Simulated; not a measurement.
# Ca3SnO, a composed functional: a self-consistent calculation at fixed positions

Program: an electronic-structure code (development build), plane waves with its own PAW datasets. The cell is a slab in vacuum. It was generated, and needn't be a real material.

## Input

Lengths are in Å, energies in eV and positions fractional. Keys for the starting density, mixing and convergence are left out.

```yaml
crystal:
  lattice:
    - [4.950751, 0.0, 0.0]
    - [-0.008044, -4.953902, 0.0]
    - [0.0, 0.0, 17.590082]
  atoms:
    - { symbol: Ca, position: [0.984107, 0.47786, 0.059388] }
    - { symbol: Ca, position: [0.512865, 0.489444, 0.211815] }
    - { symbol: Ca, position: [0.517338, 0.005764, 0.077465] }
    - { symbol: Sn, position: [0.984952, 0.001872, 0.214662] }
    - { symbol: O, position: [0.502296, 0.521378, 0.061392] }
kpoints:
  mp_grid: { grid: [4, 4, 1], shift: [0.5, 0.5, 0.0] }
magnetization:
  spin_polarized: false
scf:
  occupations: { method: gaussian, width: 0.0567 }
  lower_state_search: "off"
hamiltonian:
  pseudopotentials: { kind: paw }
  xc: { exchange: slater, correlation: pbe }
basis:
  ecutwfc: 420
```

## Result

- Free energy: -11625.7901 eV per cell, -2325.1580 eV per atom (its zero depends on the PAW datasets)
- Energy extrapolated to zero smearing: -11625.7901 eV per cell
- Valence electrons: 50
- k-points at the start of the run: 8
- Spin: not polarised

Electrons near each atom are the smooth valence density's integral over a sphere (radii in Å: Ca 1.40, Sn 1.40, O 0.95). The spheres may overlap, only waves up to 11 Å⁻¹ are summed, and the values aren't ionic charges.

| Atom | Electrons |
|---|---|
| Ca 1 | 8.41 |
| Ca 2 | 8.33 |
| Ca 3 | 8.44 |
| Sn 4 | 12.16 |
| O 5 | 5.48 |

Long-wave Fourier components of the smooth valence density, as its integral over the cell times exp(-iG·r), in electrons:

| h k l | d, Å | Re | Im |
|---|---|---|---|
| 0 0 1 | 17.590 | 28.6 | -33.4 |
| 0 0 2 | 8.795 | -3.95 | -27.8 |
| 0 0 3 | 5.863 | -6.34 | -5.33 |
| 0 1 0 | 4.954 | -1.62 | -1.20 |
| 1 0 0 | 4.951 | -1.85 | 3.35 |
| 0 1 1 | 4.768 | -5.53 | -3.07 |
| 0 1 -1 | 4.768 | -3.84 | 1.77 |
| 1 0 1 | 4.766 | -1.84 | 1.07 |
| 1 0 -1 | 4.766 | -6.44 | 2.68 |
| 0 0 4 | 4.397 | 8.68 | -5.05 |
| 0 1 2 | 4.316 | -8.96 | 1.57 |
| 0 1 -2 | 4.316 | -7.59 | -1.16 |
| 1 0 2 | 4.314 | -3.99 | 3.11 |
| 1 0 -2 | 4.314 | -7.81 | -3.90 |

This state isn't known to be the ground state.
